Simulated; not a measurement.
# B2Co3Hf, a composed functional: a self-consistent calculation at fixed positions

Program: an electronic-structure code (development build), plane waves with its own PAW datasets. The cell matches entry 1511014 of the Crystallography Open Database, at 1.039 times its volume per atom.

## Input

Lengths are in Å, energies in eV and positions fractional. Keys for the starting density, mixing and convergence are left out.

```yaml
crystal:
  lattice:
    - [2.451081, 4.245395, 0.0]
    - [-2.451081, 4.245395, 0.0]
    - [0.0, 0.0, 3.074993]
  atoms:
    - { symbol: B, position: [0.3333, 0.3334, 0.0] }
    - { symbol: B, position: [0.6666, 0.6667, 0.0] }
    - { symbol: Co, position: [0.5, 0.5, 0.5] }
    - { symbol: Co, position: [0.5, 0.0, 0.5] }
    - { symbol: Co, position: [0.0, 0.5, 0.5] }
    - { symbol: Hf, position: [0.0, 0.0, 0.0] }
kpoints:
  mp_grid: { grid: [4, 4, 6], shift: [0.0, 0.0, 0.0] }
magnetization:
  spin_polarized: false
scf:
  occupations: { method: cold, width: 0.0435 }
  lower_state_search: "off"
hamiltonian:
  pseudopotentials: { kind: paw }
  xc: { exchange: r2scan, correlation: pbe }
basis:
  ecutwfc: 500
```

## Result

- Free energy: -31439.5258 eV per cell, -5239.9210 eV per atom (its zero depends on the PAW datasets)
- Energy extrapolated to zero smearing: -31439.5258 eV per cell
- Valence electrons: 83
- k-points at the start of the run: 28
- Spin: not polarised

Electrons near each atom are the smooth valence density's integral over a sphere (radii in Å: B 1.15, Co 1.39, Hf 1.40). The spheres may overlap, only waves up to 11 Å⁻¹ are summed, and the values aren't ionic charges.

| Atom | Electrons |
|---|---|
| B 1 | 3.08 |
| B 2 | 3.08 |
| Co 3 | 17.48 |
| Co 4 | 17.48 |
| Co 5 | 17.48 |
| Hf 6 | 23.78 |

Long-wave Fourier components of the smooth valence density, as its integral over the cell times exp(-iG·r), in electrons:

| h k l | d, Å | Re | Im |
|---|---|---|---|
| 0 1 0 | 4.245 | 4.25 | 0.00 |
| 1 0 0 | 4.245 | 4.25 | 0.00 |
| 1 1 0 | 4.245 | 4.25 | 0.00 |
| 0 0 1 | 3.075 | -18.0 | 0.00 |
| 0 1 1 | 2.490 | 25.4 | 0.00 |
| 0 1 -1 | 2.490 | 25.4 | 0.00 |
| 1 0 1 | 2.490 | 25.4 | 0.00 |
| 1 0 -1 | 2.490 | 25.4 | 0.00 |
| 1 1 1 | 2.490 | 25.4 | 0.00 |
| 1 1 -1 | 2.490 | 25.4 | 0.00 |
| 1 -1 0 | 2.451 | 5.44 | 0.00 |
| 1 2 0 | 2.451 | 5.44 | 0.00 |
| 2 1 0 | 2.451 | 5.44 | 0.00 |
| 0 2 0 | 2.123 | 42.4 | 0.00 |

This state isn't known to be the ground state.
